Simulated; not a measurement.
# CrCaF6, r2SCAN +U: a self-consistent calculation at fixed positions

Program: an electronic-structure code (development build), plane waves with its own PAW datasets. The cell matches entry 1525280 of the Crystallography Open Database, at 0.998 times its volume per atom.

## Input

Lengths are in Å, energies in eV and positions fractional. Keys for the starting density, mixing and convergence are left out.

```yaml
crystal:
  lattice:
    - [2.665867, 4.617416, 0.0]
    - [-2.665867, 4.617416, 0.0]
    - [0.0, -3.078278, 4.713899]
  atoms:
    - { symbol: Cr, position: [0.0, 0.0, 0.0] }
    - { symbol: Ca, position: [0.5, 0.5, 0.5] }
    - { symbol: F, position: [0.22, 0.63, 0.775] }
    - { symbol: F, position: [0.925, 0.22, 0.775] }
    - { symbol: F, position: [0.63, 0.925, 0.775] }
    - { symbol: F, position: [0.78, 0.37, 0.225] }
    - { symbol: F, position: [0.075, 0.78, 0.225] }
    - { symbol: F, position: [0.37, 0.075, 0.225] }
kpoints:
  mp_grid: { grid: [4, 4, 4], shift: [0.0, 0.0, 0.0] }
magnetization:
  spin_polarized: false
scf:
  occupations: { method: cold, width: 0.0423 }
  lower_state_search: "off"
hamiltonian:
  pseudopotentials: { kind: paw }
  xc: r2scan
  hubbard:
    projectors: all-electron-ortho-atomic
    sites: [{ species: Cr, l: d, u_eff: 3.83 }]
basis:
  ecutwfc: 500
```

## Result

- Free energy: -10065.9705 eV per cell, -1258.2463 eV per atom (its zero depends on the PAW datasets)
- Energy extrapolated to zero smearing: -10065.9687 eV per cell
- Valence electrons: 66
- k-points at the start of the run: 14
- Spin: not polarised

Electrons near each atom are the smooth valence density's integral over a sphere (radii in Å: Cr 1.40, Ca 1.40, F 0.96). The spheres may overlap, only waves up to 11 Å⁻¹ are summed, and the values aren't ionic charges.

| Atom | Electrons |
|---|---|
| Cr 1 | 14.23 |
| Ca 2 | 8.46 |
| F 3 | 6.72 |
| F 4 | 6.72 |
| F 5 | 6.72 |
| F 6 | 6.72 |
| F 7 | 6.72 |
| F 8 | 6.72 |

Eigenvalues of the Hubbard occupation matrices (for one spin):

- Cr 1 3d: 0.16 0.27 0.27 0.63 0.63

Long-wave Fourier components of the smooth valence density, as its integral over the cell times exp(-iG·r), in electrons:

| h k l | d, Å | Re | Im |
|---|---|---|---|
| 0 0 1 | 4.714 | 9.87 | 0.00 |
| 1 0 0 | 4.389 | 8.74 | 0.00 |
| 1 1 -1 | 4.389 | 8.74 | 0.00 |
| 0 1 0 | 4.389 | 8.74 | 0.00 |
| 1 0 -1 | 3.866 | 20.1 | 0.00 |
| 0 1 -1 | 3.866 | 20.1 | 0.00 |
| 1 1 0 | 3.866 | 20.1 | 0.00 |
| 1 0 1 | 2.807 | 12.5 | 0.00 |
| 1 1 -2 | 2.807 | 12.5 | 0.00 |
| 0 1 1 | 2.807 | 12.5 | 0.00 |
| 1 -1 0 | 2.666 | -0.94 | 0.00 |
| 2 1 -1 | 2.666 | -0.94 | 0.00 |
| 1 2 -1 | 2.666 | -0.94 | 0.00 |
| 0 1 -2 | 2.412 | 0.21 | 0.00 |

A later search on this cell and these settings reached a state 88 meV per atom lower, so the state above isn't the ground state.
